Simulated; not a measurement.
# In2Yb2, PBE: a self-consistent calculation at fixed positions

Program: an electronic-structure code (development build), plane waves with its own PAW datasets. The cell matches entry 1538935 of the Crystallography Open Database, at 0.967 times its volume per atom.

## Input

Lengths are in Å, energies in eV and positions fractional. Keys for the starting density, mixing and convergence are left out.

```yaml
crystal:
  lattice:
    - [3.78471661, 3.78471661, 0.0]
    - [3.78471661, -3.78471661, 0.0]
    - [0.0, 0.0, 3.78471661]
  atoms:
    - { symbol: In, position: [0.0, 0.0, 0.0] }
    - { symbol: In, position: [0.5, 0.5, 0.0] }
    - { symbol: Yb, position: [0.0, 0.5, 0.5] }
    - { symbol: Yb, position: [0.5, 0.0, 0.5] }
kpoints:
  mp_grid: { grid: [4, 4, 5], shift: [0.0, 0.0, 0.0] }
magnetization:
  spin_polarized: true
scf:
  occupations: { method: fermi_dirac }
hamiltonian:
  pseudopotentials: { kind: paw }
  xc: pbe
basis:
  ecutwfc: 420
```

## Result

- Free energy: -38787.6837 eV per cell, -9696.9209 eV per atom (its zero depends on the PAW datasets)
- Energy extrapolated to zero smearing: -38787.5893 eV per cell
- Valence electrons: 74
- k-points at the start of the run: 18
- Spin: collinear, with every site's spin moment under 0.01 μB

Electrons near each atom are the smooth valence density's integral over a sphere (radii in Å: In 1.40, Yb 1.40). The spheres may overlap, only waves up to 11 Å⁻¹ are summed, and the values aren't ionic charges.

| Atom | Electrons |
|---|---|
| In 1 | 11.51 |
| In 2 | 11.51 |
| Yb 3 | 22.02 |
| Yb 4 | 22.02 |

Long-wave Fourier components of the smooth valence density, as its integral over the cell times exp(-iG·r), in electrons:

| h k l | d, Å | Re | Im |
|---|---|---|---|
| 0 0 1 | 3.785 | -18.8 | 0.00 |
| 1 1 0 | 3.785 | -18.8 | 0.00 |
| 1 -1 0 | 3.785 | -18.8 | 0.00 |
| 0 2 0 | 2.676 | 44.0 | 0.00 |
| 1 1 1 | 2.676 | 44.0 | 0.00 |
| 1 1 -1 | 2.676 | 44.0 | 0.00 |
| 1 -1 1 | 2.676 | 44.0 | 0.00 |
| 1 -1 -1 | 2.676 | 44.0 | 0.00 |
| 2 0 0 | 2.676 | 44.0 | 0.00 |
| 0 2 1 | 2.185 | -15.6 | 0.00 |
| 0 2 -1 | 2.185 | -15.6 | 0.00 |
| 2 0 1 | 2.185 | -15.6 | 0.00 |
| 2 0 -1 | 2.185 | -15.6 | 0.00 |
| 0 0 2 | 1.892 | 31.2 | 0.00 |

This state isn't known to be the ground state.
